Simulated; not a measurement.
# Ba2As2F2Zn2, a composed functional: a self-consistent calculation at fixed positions

Program: an electronic-structure code (development build), plane waves with its own PAW datasets. The cell is a crystal's, with a point defect. It was generated, and needn't be a real material.

## Input

Lengths are in Å, energies in eV and positions fractional. Keys for the starting density, mixing and convergence are left out.

```yaml
crystal:
  lattice:
    - [4.344367, 0.017213, 0.017771]
    - [0.017213, 4.321684, -0.013895]
    - [0.039155, -0.030615, 9.532823]
  atoms:
    - { symbol: Ba, position: [0.765342, 0.790364, 0.358372] }
    - { symbol: Ba, position: [0.265463, 0.241644, 0.657259] }
    - { symbol: As, position: [0.24916, 0.745364, 0.503478] }
    - { symbol: F, position: [0.778913, 0.277234, 0.486666] }
    - { symbol: Zn, position: [0.261093, 0.751681, 0.992465] }
    - { symbol: Zn, position: [0.7784, 0.225538, 0.993111] }
    - { symbol: As, position: [0.257101, 0.248446, 0.183701] }
    - { symbol: F, position: [0.792775, 0.741329, 0.833147] }
kpoints:
  mp_grid: { grid: [4, 4, 2], shift: [0.5, 0.0, 0.5] }
magnetization:
  spin_polarized: false
scf:
  occupations: { method: fermi_dirac, width: 0.0492 }
  lower_state_search: "off"
hamiltonian:
  pseudopotentials: { kind: paw }
  xc: { exchange: { pbe: 0.14, rpbe: 0.86 }, correlation: pbesol }
basis:
  ecutwfc: 420
```

## Result

- Free energy: -29953.8276 eV per cell, -3744.2285 eV per atom (its zero depends on the PAW datasets)
- Energy extrapolated to zero smearing: -29953.8170 eV per cell
- Valence electrons: 88
- k-points at the start of the run: 16
- Spin: not polarised

Electrons near each atom are the smooth valence density's integral over a sphere (radii in Å: Ba 1.40, As 1.40, F 0.96, Zn 1.40). The spheres may overlap, only waves up to 11 Å⁻¹ are summed, and the values aren't ionic charges.

| Atom | Electrons |
|---|---|
| Ba 1 | 7.68 |
| Ba 2 | 7.57 |
| As 3 | 14.60 |
| F 4 | 6.73 |
| Zn 5 | 10.88 |
| Zn 6 | 10.90 |
| As 7 | 13.80 |
| F 8 | 6.60 |

Long-wave Fourier components of the smooth valence density, as the integral over the cell of the density times exp(-iG·r), in electrons:

| h k l | d, Å | Re | Im |
|---|---|---|---|
| 0 0 1 | 9.532 | 0.42 | -5.91 |
| 0 0 2 | 4.766 | 24.0 | -1.09 |
| 1 0 0 | 4.344 | 3.39 | -12.4 |
| 0 1 0 | 4.322 | 1.72 | 0.31 |
| 1 0 1 | 3.965 | -6.26 | 4.57 |
| 0 1 -1 | 3.946 | 10.5 | -6.77 |
| 1 0 -1 | 3.941 | 7.14 | 2.46 |
| 0 1 1 | 3.926 | -6.86 | -8.88 |
| 1 0 2 | 3.224 | -19.7 | 2.37 |
| 0 1 -2 | 3.212 | 18.6 | 9.52 |
| 1 0 -2 | 3.198 | 22.8 | -2.85 |
| 0 1 2 | 3.191 | -18.5 | 10.3 |
| 0 0 3 | 3.178 | -7.20 | 3.74 |
| 1 1 0 | 3.076 | 9.85 | 0.46 |

This state isn't known to be the ground state.
